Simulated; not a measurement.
# Cs4Te2Br12, r2SCAN: a self-consistent calculation at fixed positions

Program: an electronic-structure code (development build), plane waves with its own PAW datasets. The cell is disordered. It was generated, and needn't be a real material.

## Input

Lengths are in Å, energies in eV and positions fractional. Keys for the starting density, mixing and convergence are left out.

```yaml
crystal:
  lattice:
    - [8.320857, -0.336492, -0.627407]
    - [-0.877463, 9.661058, 0.629454]
    - [0.45755, 0.546065, 8.170108]
  atoms:
    - { symbol: Cs, position: [0.822532, 0.562262, 0.212489] }
    - { symbol: Cs, position: [0.547579, 0.073578, 0.042997] }
    - { symbol: Cs, position: [0.036846, 0.000385, 0.995055] }
    - { symbol: Cs, position: [0.631212, 0.61743, 0.711475] }
    - { symbol: Te, position: [0.606094, 0.254957, 0.479866] }
    - { symbol: Te, position: [0.469915, 0.737208, 0.308175] }
    - { symbol: Br, position: [0.265305, 0.405118, 0.879742] }
    - { symbol: Br, position: [0.237795, 0.577972, 0.126887] }
    - { symbol: Br, position: [0.823245, 0.057555, 0.613646] }
    - { symbol: Br, position: [0.787939, 0.893753, 0.355904] }
    - { symbol: Br, position: [0.098959, 0.287625, 0.276601] }
    - { symbol: Br, position: [0.04398, 0.764053, 0.51015] }
    - { symbol: Br, position: [0.227813, 0.024018, 0.39833] }
    - { symbol: Br, position: [0.426949, 0.369468, 0.196549] }
    - { symbol: Br, position: [0.07793, 0.644511, 0.835631] }
    - { symbol: Br, position: [0.02309, 0.463062, 0.592142] }
    - { symbol: Br, position: [0.172919, 0.217886, 0.615057] }
    - { symbol: Br, position: [0.860289, 0.3403, 0.880324] }
kpoints:
  mp_grid: { grid: [2, 2, 3], shift: [0.0, 0.0, 0.5] }
magnetization:
  spin_polarized: false
scf:
  occupations: { method: fermi_dirac }
  lower_state_search: "off"
hamiltonian:
  pseudopotentials: { kind: paw }
  xc: r2scan
basis:
  ecutwfc: 500
```

## Result

- Free energy: -70253.4562 eV per cell, -3902.9698 eV per atom (its zero depends on the PAW datasets)
- Energy extrapolated to zero smearing: -70253.2178 eV per cell
- Valence electrons: 152
- k-points at the start of the run: 8
- Spin: not polarised

Electrons near each atom are the smooth valence density's integral over a sphere (radii in Å: Cs 1.40, Te 1.40, Br 1.40). The spheres may overlap, only waves up to 11 Å⁻¹ are summed, and the values aren't ionic charges.

| Atom | Electrons |
|---|---|
| Cs 1 | 6.70 |
| Cs 2 | 6.68 |
| Cs 3 | 6.68 |
| Cs 4 | 6.68 |
| Te 5 | 13.84 |
| Te 6 | 13.94 |
| Br 7 | 6.03 |
| Br 8 | 6.01 |
| Br 9 | 6.02 |
| Br 10 | 6.06 |
| Br 11 | 5.99 |
| Br 12 | 5.97 |
| Br 13 | 5.96 |
| Br 14 | 6.04 |
| Br 15 | 6.02 |
| Br 16 | 5.95 |
| Br 17 | 5.91 |
| Br 18 | 6.06 |

Long-wave Fourier components of the smooth valence density, as the integral over the cell of the density times exp(-iG·r), in electrons:

| h k l | d, Å | Re | Im |
|---|---|---|---|
| 0 1 0 | 9.558 | -11.2 | -8.01 |
| 1 0 0 | 8.275 | 1.48 | -0.44 |
| 0 0 1 | 8.136 | -17.3 | -16.6 |
| 1 -1 0 | 6.714 | -0.64 | 5.57 |
| 0 1 1 | 6.613 | 3.06 | -1.99 |
| 1 1 0 | 5.881 | 0.88 | 5.75 |
| 0 1 -1 | 5.848 | -17.4 | 7.19 |
| 1 0 -1 | 5.816 | 9.53 | -30.0 |
| 1 0 1 | 5.787 | 0.46 | 10.1 |
| 1 -1 -1 | 5.427 | -5.22 | 9.76 |
| 1 -1 1 | 4.961 | 4.17 | 3.68 |
| 1 1 1 | 4.939 | -9.99 | 1.87 |
| 0 2 0 | 4.779 | -10.6 | -6.38 |
| 1 1 -1 | 4.610 | 3.17 | 1.71 |

This state isn't known to be the ground state.
